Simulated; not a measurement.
# Ce2Si2Os2, a composed functional: a self-consistent calculation at fixed positions

Program: an electronic-structure code (development build), plane waves with its own PAW datasets. The cell is strained, with displaced atoms. It was generated, and needn't be a real material.

## Input

Lengths are in Å, energies in eV and positions fractional. Keys for the starting density, mixing and convergence are left out.

```yaml
crystal:
  lattice:
    - [4.244391, 0.055482, -0.012851]
    - [0.055482, 4.255283, 0.065648]
    - [-0.021453, 0.109592, 7.269859]
  atoms:
    - { symbol: Ce, position: [0.248758, 0.244094, 0.694218] }
    - { symbol: Ce, position: [0.759567, 0.767165, 0.305195] }
    - { symbol: Si, position: [0.215346, 0.219074, 0.178692] }
    - { symbol: Si, position: [0.751456, 0.757561, 0.851977] }
    - { symbol: Os, position: [0.756396, 0.198492, 0.999608] }
    - { symbol: Os, position: [0.312343, 0.76819, 0.011645] }
kpoints:
  mp_grid: { grid: [4, 4, 3], shift: [0.5, 0.0, 0.5] }
magnetization:
  spin_polarized: false
scf:
  occupations: { method: fermi_dirac }
  lower_state_search: standard
hamiltonian:
  pseudopotentials: { kind: paw }
  xc: { exchange: r2scan, correlation: pbe }
basis:
  ecutwfc: 500
```

## Result

- Free energy: -37249.1382 eV per cell, -6208.1897 eV per atom (its zero depends on the PAW datasets)
- Energy extrapolated to zero smearing: -37248.9651 eV per cell
- Valence electrons: 64
- k-points at the start of the run: 24
- Spin: not polarised

Electrons near each atom are the smooth valence density's integral over a sphere (radii in Å: Ce 1.40, Si 1.40, Os 1.40). The spheres may overlap, only waves up to 11 Å⁻¹ are summed, and the values aren't ionic charges.

| Atom | Electrons |
|---|---|
| Ce 1 | 9.30 |
| Ce 2 | 9.39 |
| Si 3 | 3.88 |
| Si 4 | 4.26 |
| Os 5 | 15.28 |
| Os 6 | 15.26 |

Long-wave Fourier components of the smooth valence density, as its integral over the cell times exp(-iG·r), in electrons:

| h k l | d, Å | Re | Im |
|---|---|---|---|
| 0 0 1 | 7.267 | 25.6 | -1.37 |
| 0 1 0 | 4.253 | 6.86 | 0.58 |
| 1 0 0 | 4.243 | -3.11 | 0.97 |
| 0 1 1 | 3.720 | 14.1 | 0.07 |
| 1 0 -1 | 3.675 | -11.4 | 1.53 |
| 1 0 1 | 3.654 | 3.93 | 0.86 |
| 0 0 2 | 3.634 | 10.3 | -1.21 |
| 0 1 -1 | 3.622 | -4.52 | 1.54 |
| 1 1 0 | 3.044 | 5.66 | -1.83 |
| 1 -1 0 | 2.965 | -6.15 | 5.97 |
| 1 1 1 | 2.825 | 17.7 | -2.66 |
| 0 1 2 | 2.805 | -2.04 | 0.55 |
| 1 1 -1 | 2.791 | 17.2 | -1.47 |
| 1 -1 -1 | 2.771 | -18.1 | 4.94 |

This state isn't known to be the ground state.
